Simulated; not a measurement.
# LaSbTe, PBE: a self-consistent calculation at fixed positions

Program: an electronic-structure code (development build), plane waves with its own PAW datasets. The cell is a crystal's, with a point defect. It was generated, and needn't be a real material.

## Input

Lengths are in Å, energies in eV and positions fractional. Keys for the starting density, mixing and convergence are left out.

```yaml
crystal:
  lattice:
    - [-0.09914, 3.67298, 3.810739]
    - [3.565199, -0.124827, 3.836427]
    - [3.649561, 3.78303, -0.20919]
  atoms:
    - { symbol: La, position: [0.022513, 0.989039, 0.992617] }
    - { symbol: Sb, position: [0.512156, 0.494381, 0.457541] }
    - { symbol: Te, position: [0.279064, 0.219885, 0.268154] }
kpoints:
  mp_grid: { grid: [4, 4, 4], shift: [0.0, 0.5, 0.5] }
magnetization:
  spin_polarized: false
scf:
  occupations: { method: fermi_dirac, width: 0.015 }
  lower_state_search: "off"
hamiltonian:
  pseudopotentials: { kind: paw }
  xc: pbe
basis:
  ecutwfc: 420
```

## Result

- Free energy: -19716.2663 eV per cell, -6572.0888 eV per atom (its zero depends on the PAW datasets)
- Energy extrapolated to zero smearing: -19716.2652 eV per cell
- Valence electrons: 42
- k-points at the start of the run: 32
- Spin: not polarised

Electrons near each atom are the smooth valence density's integral over a sphere (radii in Å: La 1.40, Sb 1.40, Te 1.40). The spheres may overlap, only waves up to 11 Å⁻¹ are summed, and the values aren't ionic charges.

| Atom | Electrons |
|---|---|
| La 1 | 8.16 |
| Sb 2 | 13.02 |
| Te 3 | 14.16 |

Long-wave Fourier components of the smooth valence density, as the integral over the cell of the density times exp(-iG·r), in electrons:

| h k l | d, Å | Re | Im |
|---|---|---|---|
| 0 0 1 | 4.521 | -5.94 | -15.0 |
| 0 1 0 | 4.391 | -2.68 | -11.9 |
| 1 0 0 | 4.361 | -7.18 | -12.0 |
| 1 1 1 | 4.210 | -3.45 | 9.17 |
| 1 1 0 | 3.919 | 5.05 | -0.93 |
| 1 0 1 | 3.785 | 5.09 | 4.74 |
| 0 1 1 | 3.654 | 4.07 | 2.82 |
| 0 1 -1 | 2.810 | 20.1 | 0.82 |
| 1 0 -1 | 2.740 | 19.5 | -3.95 |
| 2 1 1 | 2.643 | 18.9 | -1.75 |
| 1 -1 0 | 2.637 | 18.6 | -4.54 |
| 1 1 2 | 2.621 | 17.9 | 1.94 |
| 1 2 1 | 2.610 | 18.9 | 2.84 |
| 1 1 -1 | 2.414 | -3.38 | -5.52 |

This state isn't known to be the ground state.
